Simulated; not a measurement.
# P4Bi8, PBEsol with spin-orbit coupling: a self-consistent calculation at fixed positions

Program: an electronic-structure code (development build), plane waves with its own PAW datasets. The cell is a known structure type with other elements put in, at an estimated volume. It was generated, and needn't be a real material.

## Input

Lengths are in Å, energies in eV and positions fractional. Keys for the starting density, mixing and convergence are left out.

```yaml
crystal:
  lattice:
    - [12.287694, 0.0, 0.0]
    - [0.0, 6.780261, 0.0]
    - [0.0, 0.0, 3.596965]
  atoms:
    - { symbol: P, position: [0.11, 0.395, 0.25] }
    - { symbol: P, position: [0.89, 0.605, 0.75] }
    - { symbol: P, position: [0.61, 0.105, 0.75] }
    - { symbol: P, position: [0.39, 0.895, 0.25] }
    - { symbol: Bi, position: [0.0655, 0.8295, 0.25] }
    - { symbol: Bi, position: [0.9345, 0.1705, 0.75] }
    - { symbol: Bi, position: [0.5655, 0.6705, 0.75] }
    - { symbol: Bi, position: [0.4345, 0.3295, 0.25] }
    - { symbol: Bi, position: [0.715, 0.352, 0.25] }
    - { symbol: Bi, position: [0.285, 0.648, 0.75] }
    - { symbol: Bi, position: [0.215, 0.148, 0.75] }
    - { symbol: Bi, position: [0.785, 0.852, 0.25] }
kpoints:
  mp_grid: { grid: [2, 3, 5], shift: [0.0, 0.5, 0.0] }
magnetization:
  noncollinear: true
  spin_orbit: true
scf:
  occupations: { method: fermi_dirac }
hamiltonian:
  pseudopotentials: { kind: paw_fr }
  xc: pbesol
basis:
  ecutwfc: 420
```

## Result

- Free energy: -101219.2744 eV per cell, -8434.9395 eV per atom (its zero depends on the PAW datasets)
- Energy extrapolated to zero smearing: -101219.1612 eV per cell
- Valence electrons: 140
- k-points at the start of the run: 12
- Spin: spinor wavefunctions, with every site's spin moment under 0.01 μB

Electrons near each atom are the smooth valence density's integral over a sphere (radii in Å: P 1.39, Bi 1.40). The spheres may overlap, only waves up to 11 Å⁻¹ are summed, and the values aren't ionic charges.

| Atom | Electrons |
|---|---|
| P 1 | 4.21 |
| P 2 | 4.21 |
| P 3 | 4.21 |
| P 4 | 4.21 |
| Bi 5 | 12.81 |
| Bi 6 | 12.81 |
| Bi 7 | 12.81 |
| Bi 8 | 12.81 |
| Bi 9 | 12.86 |
| Bi 10 | 12.86 |
| Bi 11 | 12.86 |
| Bi 12 | 12.86 |

Long-wave Fourier components of the smooth valence density, as its integral over the cell times exp(-iG·r), in electrons:

| h k l | d, Å | Re | Im |
|---|---|---|---|
| 2 0 0 | 6.144 | -8.32 | 0.00 |
| 1 1 0 | 5.936 | 18.8 | 0.00 |
| 1 -1 0 | 5.936 | 18.8 | 0.00 |
| 2 1 0 | 4.553 | 5.53 | 0.00 |
| 2 -1 0 | 4.553 | -5.53 | 0.00 |
| 3 1 0 | 3.506 | -4.08 | 0.00 |
| 3 -1 0 | 3.506 | -4.08 | 0.00 |
| 1 0 1 | 3.452 | 15.1 | 0.00 |
| 1 0 -1 | 3.452 | -15.1 | 0.00 |
| 0 2 0 | 3.390 | -27.2 | 0.00 |
| 1 2 0 | 3.268 | -15.4 | 0.00 |
| 1 -2 0 | 3.268 | 15.4 | 0.00 |
| 1 1 1 | 3.076 | 28.2 | 0.00 |
| 1 1 -1 | 3.076 | -28.2 | 0.00 |

This state isn't known to be the ground state.
